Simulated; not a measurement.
# Cd2CaP2Bi, B3LYP: a self-consistent calculation at fixed positions

Program: an electronic-structure code (development build), plane waves with its own PAW datasets. The cell is a crystal's, with a point defect. It was generated, and needn't be a real material.

## Input

Lengths are in Å, energies in eV and positions fractional. Keys for the starting density, mixing and convergence are left out.

```yaml
crystal:
  lattice:
    - [2.327118, 4.066396, -0.003893]
    - [-2.363384, 4.087334, 0.00393]
    - [-0.012861, 3.5e-05, 7.361604]
  atoms:
    - { symbol: Cd, position: [0.336604, 0.3016, 0.644018] }
    - { symbol: Cd, position: [0.69605, 0.674329, 0.372223] }
    - { symbol: Ca, position: [0.986866, 0.011762, 0.993256] }
    - { symbol: P, position: [0.343071, 0.326949, 0.226698] }
    - { symbol: P, position: [0.66941, 0.68136, 0.750089] }
    - { symbol: Bi, position: [0.062496, 0.998254, 0.565803] }
kpoints:
  mp_grid: { grid: [3, 3, 1], shift: [0, 0, 0] }
magnetization:
  spin_polarized: false
scf:
  occupations: { method: cold, width: 0.0464 }
hamiltonian:
  pseudopotentials: { kind: paw }
  xc: b3lyp
basis:
  ecutwfc: 420
```

## Result

The hybrid ran on the mesh above. Its free energy and density were then corrected to a 5×5×3 mesh, by adding the change that a BLYP run showed between the two meshes.

- Free energy: -32289.1821 eV per cell, -5381.5303 eV per atom (its zero depends on the PAW datasets)
- Valence electrons: 75
- k-points at the start of the run: 5
- Spin: not polarised

Electrons near each atom are the smooth valence density's integral over a sphere (radii in Å: Cd 1.40, Ca 1.40, P 1.39, Bi 1.40). The spheres may overlap, only waves up to 11 Å⁻¹ are summed, and the values aren't ionic charges.

| Atom | Electrons |
|---|---|
| Cd 1 | 19.03 |
| Cd 2 | 18.71 |
| Ca 3 | 8.33 |
| P 4 | 4.29 |
| P 5 | 4.42 |
| Bi 6 | 13.13 |

Long-wave Fourier components of the smooth valence density, as its integral over the cell times exp(-iG·r), in electrons:

| h k l | d, Å | Re | Im |
|---|---|---|---|
| 0 0 1 | 7.362 | -27.0 | 6.94 |
| 0 1 0 | 4.081 | 2.24 | -1.34 |
| 1 1 0 | 4.077 | -7.85 | -2.91 |
| 1 0 0 | 4.050 | -0.23 | -1.93 |
| 0 0 2 | 3.681 | 3.70 | -6.82 |
| 0 1 1 | 3.574 | 21.4 | 3.98 |
| 1 1 -1 | 3.566 | 22.5 | 0.77 |
| 1 1 1 | 3.566 | 0.07 | 7.36 |
| 0 1 -1 | 3.565 | -10.9 | -6.74 |
| 1 0 -1 | 3.553 | -10.9 | 0.17 |
| 1 0 1 | 3.544 | 23.5 | 3.04 |
| 0 1 2 | 2.737 | -10.8 | -4.40 |
| 1 1 -2 | 2.732 | -3.59 | 1.11 |
| 1 1 2 | 2.732 | 30.1 | -8.63 |

This state isn't known to be the ground state.
